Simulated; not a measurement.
# K3F9Co3Ca2Cu4O6, r2SCAN: a self-consistent calculation at fixed positions

Program: an electronic-structure code (development build), plane waves with its own PAW datasets. The cell is a stack of two films. It was generated, and needn't be a real material.

## Input

Lengths are in Å, energies in eV and positions fractional. Keys for the starting density, mixing and convergence are left out.

```yaml
crystal:
  lattice:
    - [3.739886, -0.025154, -0.031746]
    - [0.027289, -4.102204, -0.021332]
    - [-0.193937, 0.120123, 22.980404]
  atoms:
    - { symbol: K, position: [0.958287, 0.262047, 0.048231] }
    - { symbol: K, position: [0.951438, 0.258292, 0.232241] }
    - { symbol: K, position: [0.955463, 0.258412, 0.423097] }
    - { symbol: F, position: [0.435378, 0.25714, 0.138788] }
    - { symbol: F, position: [0.439366, 0.287971, 0.329465] }
    - { symbol: F, position: [0.477574, 0.24091, 0.522252] }
    - { symbol: F, position: [0.954976, 0.749158, 0.136818] }
    - { symbol: F, position: [0.955741, 0.766164, 0.332982] }
    - { symbol: F, position: [0.936618, 0.775232, 0.526389] }
    - { symbol: F, position: [0.444471, 0.796474, 0.050771] }
    - { symbol: F, position: [0.415772, 0.742126, 0.229946] }
    - { symbol: F, position: [0.490092, 0.738222, 0.427555] }
    - { symbol: Co, position: [0.449943, 0.778182, 0.144324], spin: 3.0 }
    - { symbol: Co, position: [0.415243, 0.760301, 0.329416], spin: -3.0 }
    - { symbol: Co, position: [0.417708, 0.762107, 0.526671], spin: 3.0 }
    - { symbol: Ca, position: [0.245318, 0.840836, 0.948877] }
    - { symbol: Ca, position: [0.552793, 0.283996, 0.748277] }
    - { symbol: Cu, position: [0.720473, 0.294294, 0.876285], spin: -1.0 }
    - { symbol: Cu, position: [0.759772, 0.309022, 0.607562], spin: 1.0 }
    - { symbol: Cu, position: [0.097638, 0.837254, 0.680425], spin: -1.0 }
    - { symbol: Cu, position: [0.010208, 0.837463, 0.816461], spin: 1.0 }
    - { symbol: O, position: [0.783985, 0.795763, 0.887053] }
    - { symbol: O, position: [0.705251, 0.808106, 0.622046] }
    - { symbol: O, position: [0.026785, 0.317677, 0.673632] }
    - { symbol: O, position: [0.024336, 0.244866, 0.816925] }
    - { symbol: O, position: [0.503785, 0.320891, 0.951655] }
    - { symbol: O, position: [0.281166, 0.774332, 0.747865] }
kpoints:
  mp_grid: { grid: [5, 5, 1], shift: [0.0, 0.5, 0.0] }
magnetization:
  spin_polarized: true
scf:
  occupations: { method: fermi_dirac, width: 0.042 }
hamiltonian:
  pseudopotentials: { kind: paw }
  xc: r2scan
basis:
  ecutwfc: 500
```

## Result

- Free energy: -60899.4845 eV per cell, -2255.5365 eV per atom (its zero depends on the PAW datasets)
- Energy extrapolated to zero smearing: -60899.4732 eV per cell
- Valence electrons: 273
- k-points at the start of the run: 13
- Spin: collinear

Electrons near each atom are the smooth valence density's integral over a sphere (radii in Å: K 1.40, F 0.96, Co 1.39, Ca 1.40, Cu 1.40, O 0.95). The spheres may overlap, only waves up to 11 Å⁻¹ are summed, and the values aren't ionic charges. The spin moments are the program's own, from other spheres that don't overlap.

| Atom | Electrons | Spin moment, μB |
|---|---|---|
| K 1 | 7.86 | 0.00 |
| K 2 | 7.82 | 0.00 |
| K 3 | 7.83 | 0.00 |
| F 4 | 6.77 | 0.07 |
| F 5 | 6.76 | -0.07 |
| F 6 | 6.75 | 0.08 |
| F 7 | 6.81 | 0.08 |
| F 8 | 6.85 | -0.08 |
| F 9 | 6.82 | 0.08 |
| F 10 | 6.73 | 0.03 |
| F 11 | 6.75 | 0.01 |
| F 12 | 6.71 | -0.01 |
| Co 13 | 16.87 | 2.51 |
| Co 14 | 16.90 | -2.37 |
| Co 15 | 16.64 | 2.45 |
| Ca 16 | 8.65 | 0.00 |
| Ca 17 | 8.58 | 0.00 |
| Cu 18 | 19.21 | 0.12 |
| Cu 19 | 18.71 | 0.54 |
| Cu 20 | 19.36 | 0.10 |
| Cu 21 | 19.81 | 0.14 |
| O 22 | 5.71 | 0.05 |
| O 23 | 5.60 | 0.23 |
| O 24 | 5.68 | 0.15 |
| O 25 | 5.84 | 0.05 |
| O 26 | 5.66 | 0.01 |
| O 27 | 5.81 | 0.04 |

Long-wave Fourier components of the smooth valence density, as its integral over the cell times exp(-iG·r), in electrons:

| h k l | d, Å | Re | Im |
|---|---|---|---|
| 0 0 1 | 22.977 | -9.86 | 25.3 |
| 0 0 2 | 11.489 | -16.1 | -5.59 |
| 0 0 3 | 7.659 | -15.5 | 12.1 |
| 0 0 4 | 5.744 | -36.3 | -17.1 |
| 0 0 5 | 4.595 | -21.1 | 14.8 |
| 0 1 0 | 4.102 | 13.2 | 37.6 |
| 0 1 -1 | 4.045 | -14.8 | -18.7 |
| 0 1 1 | 4.031 | 23.3 | -2.48 |
| 0 1 -2 | 3.876 | -13.2 | -9.00 |
| 0 1 2 | 3.850 | 0.76 | -10.3 |
| 0 0 6 | 3.829 | 37.6 | -1.98 |
| 1 0 0 | 3.739 | -12.4 | 1.69 |
| 1 0 -1 | 3.701 | 27.2 | -42.1 |
| 1 0 1 | 3.681 | -17.1 | 42.6 |

This state isn't known to be the ground state.
